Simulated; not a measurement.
# SnKO3, r2SCAN with spin-orbit coupling: a self-consistent calculation at fixed positions

Program: an electronic-structure code (development build), plane waves with its own PAW datasets. The cell is a known structure type with other elements put in, at an estimated volume. It was generated, and needn't be a real material.

## Input

Lengths are in Å, energies in eV and positions fractional. Keys for the starting density, mixing and convergence are left out.

```yaml
crystal:
  lattice:
    - [4.22429, 0.0, 0.0]
    - [0.0, 4.22429, 0.0]
    - [0.0, 0.0, 4.22429]
  atoms:
    - { symbol: Sn, position: [0.0, 0.0, 0.0] }
    - { symbol: K, position: [0.5, 0.5, 0.5] }
    - { symbol: O, position: [0.0, 0.5, 0.5] }
    - { symbol: O, position: [0.5, 0.0, 0.5] }
    - { symbol: O, position: [0.5, 0.5, 0.0] }
kpoints:
  mp_grid: { grid: [4, 4, 4], shift: [0.0, 0.0, 0.0] }
magnetization:
  noncollinear: true
  spin_orbit: true
scf:
  occupations: { method: methfessel_paxton, width: 0.0609 }
hamiltonian:
  pseudopotentials: { kind: paw_fr }
  xc: r2scan
basis:
  ecutwfc: 500
```

## Result

- Free energy: -9264.3987 eV per cell, -1852.8797 eV per atom (its zero depends on the PAW datasets)
- Energy extrapolated to zero smearing: -9264.3983 eV per cell
- Valence electrons: 41
- k-points at the start of the run: 10
- Spin: spinor wavefunctions, with every site's spin moment under 0.01 μB

Electrons near each atom are the smooth valence density's integral over a sphere (radii in Å: Sn 1.40, K 1.40, O 0.95). The spheres may overlap, only waves up to 11 Å⁻¹ are summed, and the values aren't ionic charges.

| Atom | Electrons |
|---|---|
| Sn 1 | 11.64 |
| K 2 | 8.71 |
| O 3 | 5.43 |
| O 4 | 5.43 |
| O 5 | 5.43 |

Long-wave Fourier components of the smooth valence density, as its integral over the cell times exp(-iG·r), in electrons:

| h k l | d, Å | Re | Im |
|---|---|---|---|
| 0 0 1 | 4.224 | -1.68 | 0.00 |
| 0 1 0 | 4.224 | -1.68 | 0.00 |
| 1 0 0 | 4.224 | -1.68 | 0.00 |
| 0 1 1 | 2.987 | 8.56 | 0.00 |
| 0 1 -1 | 2.987 | 8.56 | 0.00 |
| 1 0 1 | 2.987 | 8.56 | 0.00 |
| 1 0 -1 | 2.987 | 8.56 | 0.00 |
| 1 1 0 | 2.987 | 8.56 | 0.00 |
| 1 -1 0 | 2.987 | 8.56 | 0.00 |
| 1 1 1 | 2.439 | 13.9 | 0.00 |
| 1 1 -1 | 2.439 | 13.9 | 0.00 |
| 1 -1 1 | 2.439 | 13.9 | 0.00 |
| 1 -1 -1 | 2.439 | 13.9 | 0.00 |
| 0 0 2 | 2.112 | 18.4 | 0.00 |

A later search on this cell and these settings reached a state 236 meV per atom lower, so the state above isn't the ground state.
